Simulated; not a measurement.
# AlF5, PBE: a self-consistent calculation at fixed positions

Program: an electronic-structure code (development build), plane waves with its own PAW datasets. The system is an isolated atom, molecule or cluster in a periodic box.

## Input

Lengths are in Å, energies in eV and positions fractional. Keys for the starting density, mixing and convergence are left out.

```yaml
crystal:
  lattice:
    - [10.30963, 0.0, 0.0]
    - [0.0, 9.833831, 0.0]
    - [0.0, 0.0, 9.897554]
  atoms:
    - { symbol: Al, position: [0.497684141, 0.4820667, 0.473735155] }
    - { symbol: F, position: [0.576167433, 0.357657518, 0.355354823] }
    - { symbol: F, position: [0.452405964, 0.642342482, 0.413653201] }
    - { symbol: F, position: [0.490372562, 0.448498865, 0.644645177] }
    - { symbol: F, position: [0.658848697, 0.554865624, 0.488017801] }
    - { symbol: F, position: [0.341151303, 0.424506758, 0.452435785] }
kpoints:
  mp_grid: { grid: [1, 1, 1], shift: [0.0, 0.0, 0.0] }
magnetization:
  spin_polarized: false
scf:
  occupations: { method: methfessel_paxton, width: 0.1485 }
  lower_state_search: "off"
hamiltonian:
  pseudopotentials: { kind: paw }
  xc: pbe
basis:
  ecutwfc: 420
```

## Result

- Free energy: -4576.5765 eV per cell, -762.7628 eV per atom (its zero depends on the PAW datasets)
- Energy extrapolated to zero smearing: -4576.5602 eV per cell
- Valence electrons: 38
- k-points at the start of the run: 1
- Spin: not polarised

Electrons near each atom are the smooth valence density's integral over a sphere (radii in Å: Al 1.40, F 0.96). The spheres may overlap, only waves up to 11 Å⁻¹ are summed, and the values aren't ionic charges.

| Atom | Electrons |
|---|---|
| Al 1 | 4.68 |
| F 2 | 6.53 |
| F 3 | 6.58 |
| F 4 | 6.60 |
| F 5 | 6.52 |
| F 6 | 6.58 |

Long-wave Fourier components of the smooth valence density, as its integral over the cell times exp(-iG·r), in electrons:

| h k l | d, Å | Re | Im |
|---|---|---|---|
| 1 0 0 | 10.310 | -29.3 | 0.69 |
| 0 0 1 | 9.898 | -30.0 | -6.47 |
| 0 1 0 | 9.834 | -29.9 | -3.27 |
| 1 0 1 | 7.140 | 22.8 | 4.24 |
| 1 0 -1 | 7.140 | 21.7 | -4.52 |
| 1 1 0 | 7.116 | 22.0 | 1.86 |
| 1 -1 0 | 7.116 | 23.3 | -2.99 |
| 0 1 1 | 6.976 | 23.4 | 3.88 |
| 0 1 -1 | 6.976 | 24.4 | -2.06 |
| 1 1 1 | 5.778 | -16.0 | -3.35 |
| 1 1 -1 | 5.778 | -15.4 | 3.22 |
| 1 -1 1 | 5.778 | -18.8 | 1.20 |
| 1 -1 -1 | 5.778 | -19.0 | 0.27 |
| 2 0 0 | 5.155 | 11.5 | -0.80 |

This state isn't known to be the ground state.
